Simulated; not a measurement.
# O8Zn2H4Ge2, a composed functional: a self-consistent calculation at fixed positions

Program: an electronic-structure code (development build), plane waves with its own PAW datasets. The cell is a known structure type with other elements put in, at an estimated volume. It was generated, and needn't be a real material.

## Input

Lengths are in Å, energies in eV and positions fractional. Keys for the starting density, mixing and convergence are left out.

```yaml
crystal:
  lattice:
    - [6.414443, 0.0, 0.0]
    - [0.0, 5.049346, 0.0]
    - [0.021254, 0.0, 4.950906]
  atoms:
    - { symbol: O, position: [0.265, 0.773, 0.337] }
    - { symbol: O, position: [0.765, 0.227, 0.837] }
    - { symbol: Zn, position: [0.014, 0.189, 0.004] }
    - { symbol: Zn, position: [0.514, 0.811, 0.504] }
    - { symbol: O, position: [0.737, 0.647, 0.427] }
    - { symbol: O, position: [0.237, 0.353, 0.927] }
    - { symbol: O, position: [0.537, 0.109, 0.391] }
    - { symbol: O, position: [0.037, 0.891, 0.891] }
    - { symbol: H, position: [0.75, 0.698, 0.0] }
    - { symbol: H, position: [0.25, 0.302, 0.5] }
    - { symbol: Ge, position: [0.261, 0.684, 0.001] }
    - { symbol: Ge, position: [0.761, 0.316, 0.501] }
    - { symbol: O, position: [0.927, 0.167, 0.334] }
    - { symbol: O, position: [0.427, 0.833, 0.834] }
    - { symbol: H, position: [0.501, 0.199, 0.012] }
    - { symbol: H, position: [0.001, 0.801, 0.512] }
kpoints:
  mp_grid: { grid: [3, 4, 4], shift: [0.0, 0.5, 0.0] }
magnetization:
  spin_polarized: false
scf:
  occupations: { method: fermi_dirac }
  lower_state_search: "off"
hamiltonian:
  pseudopotentials: { kind: paw }
  xc: { exchange: { rpw86: 0.51, slater: 0.49 }, correlation: pbesol }
basis:
  ecutwfc: 420
```

## Result

- Free energy: -19635.8567 eV per cell, -1227.2410 eV per atom (its zero depends on the PAW datasets)
- Energy extrapolated to zero smearing: -19635.8469 eV per cell
- Valence electrons: 104
- k-points at the start of the run: 14
- Spin: not polarised

Electrons near each atom are the smooth valence density's integral over a sphere (radii in Å: O 0.95, Zn 1.40, H 0.66, Ge 1.40). The spheres may overlap, only waves up to 11 Å⁻¹ are summed, and the values aren't ionic charges.

| Atom | Electrons |
|---|---|
| O 1 | 5.74 |
| O 2 | 5.74 |
| Zn 3 | 14.31 |
| Zn 4 | 14.31 |
| O 5 | 5.79 |
| O 6 | 5.79 |
| O 7 | 5.75 |
| O 8 | 5.75 |
| H 9 | 0.32 |
| H 10 | 0.32 |
| Ge 11 | 15.89 |
| Ge 12 | 15.89 |
| O 13 | 5.99 |
| O 14 | 5.99 |
| H 15 | 0.31 |
| H 16 | 0.31 |

Long-wave Fourier components of the smooth valence density, as its integral over the cell times exp(-iG·r), in electrons:

| h k l | d, Å | Re | Im |
|---|---|---|---|
| 0 1 0 | 5.049 | 7.22 | 0.00 |
| 1 1 0 | 3.967 | 24.4 | -21.0 |
| 1 -1 0 | 3.967 | -24.4 | 21.0 |
| 1 0 1 | 3.927 | 21.4 | -30.6 |
| 1 0 -1 | 3.911 | 19.4 | -28.8 |
| 0 1 1 | 3.535 | 0.04 | -0.84 |
| 0 1 -1 | 3.535 | -0.04 | -0.84 |
| 2 0 0 | 3.207 | -6.83 | 3.23 |
| 1 1 1 | 3.100 | 8.69 | 10.8 |
| 1 -1 1 | 3.100 | 8.69 | 10.8 |
| 1 1 -1 | 3.092 | 10.1 | 9.61 |
| 1 -1 -1 | 3.092 | 10.1 | 9.61 |
| 2 1 0 | 2.707 | 25.6 | -0.58 |
| 2 -1 0 | 2.707 | 25.6 | -0.58 |

This state isn't known to be the ground state.
